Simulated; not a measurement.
# O8Pr4Cu2, a composed functional: a self-consistent calculation at fixed positions

Program: an electronic-structure code (development build), plane waves with its own PAW datasets. The cell matches entry 1522181 of the Crystallography Open Database, at 0.995 times its volume per atom.

## Input

Lengths are in Å, energies in eV and positions fractional. Keys for the starting density, mixing and convergence are left out.

```yaml
crystal:
  lattice:
    - [2.62028413, 6.36254896, 0.0]
    - [2.62028413, -6.36254896, 0.0]
    - [0.0, 0.0, -5.30944429]
  atoms:
    - { symbol: O, position: [0.329, 0.671, 0.5] }
    - { symbol: O, position: [0.171, 0.829, 0.0] }
    - { symbol: O, position: [0.671, 0.329, 0.5] }
    - { symbol: O, position: [0.829, 0.171, 0.0] }
    - { symbol: Pr, position: [0.134, 0.866, 0.516] }
    - { symbol: Pr, position: [0.366, 0.634, 0.016] }
    - { symbol: Pr, position: [0.866, 0.134, 0.484] }
    - { symbol: Pr, position: [0.634, 0.366, 0.984] }
    - { symbol: Cu, position: [0.5, 0.5, 0.5] }
    - { symbol: Cu, position: [0.0, 0.0, 0.0] }
    - { symbol: O, position: [0.668, 0.832, 0.75] }
    - { symbol: O, position: [0.832, 0.668, 0.25] }
    - { symbol: O, position: [0.332, 0.168, 0.25] }
    - { symbol: O, position: [0.168, 0.332, 0.75] }
kpoints:
  mp_grid: { grid: [4, 4, 4], shift: [0.0, 0.0, 0.5] }
magnetization:
  spin_polarized: false
scf:
  occupations: { method: fermi_dirac }
  lower_state_search: "off"
hamiltonian:
  pseudopotentials: { kind: paw }
  xc: { exchange: { b88: 0.19, rpbe: 0.81 }, correlation: pbe }
basis:
  ecutwfc: 420
```

## Result

- Free energy: -45606.7921 eV per cell, -3257.6280 eV per atom (its zero depends on the PAW datasets)
- Energy extrapolated to zero smearing: -45606.0872 eV per cell
- Valence electrons: 138
- k-points at the start of the run: 14
- Spin: not polarised

Electrons near each atom are the smooth valence density's integral over a sphere (radii in Å: O 0.95, Pr 1.40, Cu 1.40). The spheres may overlap, only waves up to 11 Å⁻¹ are summed, and the values aren't ionic charges.

| Atom | Electrons |
|---|---|
| O 1 | 5.61 |
| O 2 | 5.61 |
| O 3 | 5.61 |
| O 4 | 5.61 |
| Pr 5 | 10.82 |
| Pr 6 | 10.82 |
| Pr 7 | 10.82 |
| Pr 8 | 10.82 |
| Cu 9 | 18.80 |
| Cu 10 | 18.80 |
| O 11 | 5.84 |
| O 12 | 5.84 |
| O 13 | 5.84 |
| O 14 | 5.84 |

Long-wave Fourier components of the smooth valence density, as its integral over the cell times exp(-iG·r), in electrons:

| h k l | d, Å | Re | Im |
|---|---|---|---|
| 1 -1 0 | 6.362 | 29.8 | 0.00 |
| 1 -1 1 | 4.077 | -14.6 | 0.00 |
| 1 -1 -1 | 4.077 | 14.6 | 0.00 |
| 0 1 1 | 3.579 | 22.1 | 0.00 |
| 0 1 -1 | 3.579 | 22.1 | 0.00 |
| 1 0 1 | 3.579 | 22.1 | 0.00 |
| 1 0 -1 | 3.579 | 22.1 | 0.00 |
| 2 -2 0 | 3.181 | -10.2 | 0.00 |
| 1 -2 1 | 2.801 | 27.5 | 0.00 |
| 1 -2 -1 | 2.801 | 27.5 | 0.00 |
| 2 -1 1 | 2.801 | 27.5 | 0.00 |
| 2 -1 -1 | 2.801 | 27.5 | 0.00 |
| 2 -2 1 | 2.729 | -15.5 | 0.00 |
| 2 -2 -1 | 2.729 | 15.5 | 0.00 |

This state isn't known to be the ground state.
